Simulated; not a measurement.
# K2Cl2, revPBE: a self-consistent calculation at fixed positions

Program: an electronic-structure code (development build), plane waves with its own PAW datasets. The cell is disordered. It was generated, and needn't be a real material.

## Input

Lengths are in Å, energies in eV and positions fractional. Keys for the starting density, mixing and convergence are left out.

```yaml
crystal:
  lattice:
    - [5.173723, -0.497889, -0.129745]
    - [0.406076, 4.615329, -0.312452]
    - [-0.520374, -0.182717, 5.281717]
  atoms:
    - { symbol: K, position: [0.137315, 0.28594, 0.137953] }
    - { symbol: K, position: [0.654729, 0.809629, 0.315287] }
    - { symbol: Cl, position: [0.10127, 0.750553, 0.740154] }
    - { symbol: Cl, position: [0.772593, 0.357561, 0.672186] }
kpoints:
  mp_grid: { grid: [4, 4, 4], shift: [0.5, 0.0, 0.5] }
magnetization:
  spin_polarized: false
scf:
  occupations: { method: fermi_dirac }
  lower_state_search: "off"
hamiltonian:
  pseudopotentials: { kind: paw }
  xc: revpbe
basis:
  ecutwfc: 420
```

## Result

- Free energy: -5250.5241 eV per cell, -1312.6310 eV per atom (its zero depends on the PAW datasets)
- Energy extrapolated to zero smearing: -5250.5240 eV per cell
- Valence electrons: 32
- k-points at the start of the run: 32
- Spin: not polarised

Electrons near each atom are the smooth valence density's integral over a sphere (radii in Å: K 1.40, Cl 1.28). The spheres may overlap, only waves up to 11 Å⁻¹ are summed, and the values aren't ionic charges.

| Atom | Electrons |
|---|---|
| K 1 | 7.83 |
| K 2 | 7.84 |
| Cl 3 | 6.27 |
| Cl 4 | 6.29 |

Long-wave Fourier components of the smooth valence density, as its integral over the cell times exp(-iG·r), in electrons:

| h k l | d, Å | Re | Im |
|---|---|---|---|
| 0 0 1 | 5.240 | -1.41 | -0.66 |
| 1 0 0 | 5.161 | 5.96 | 2.71 |
| 0 1 0 | 4.615 | -2.33 | 0.86 |
| 1 0 -1 | 3.921 | 3.64 | -11.7 |
| 0 1 -1 | 3.672 | 0.37 | -1.05 |
| 1 -1 0 | 3.474 | 0.34 | 3.63 |
| 1 0 1 | 3.474 | 3.09 | -2.56 |
| 1 1 0 | 3.407 | -4.94 | -3.56 |
| 0 1 1 | 3.287 | -1.01 | -7.13 |
| 1 1 -1 | 3.094 | 1.18 | -12.8 |
| 1 -1 1 | 2.899 | 13.3 | -7.38 |
| 1 -1 -1 | 2.892 | -8.68 | 11.2 |
| 1 1 1 | 2.666 | -4.90 | 10.5 |
| 0 0 2 | 2.620 | -8.03 | -3.75 |

This state isn't known to be the ground state.
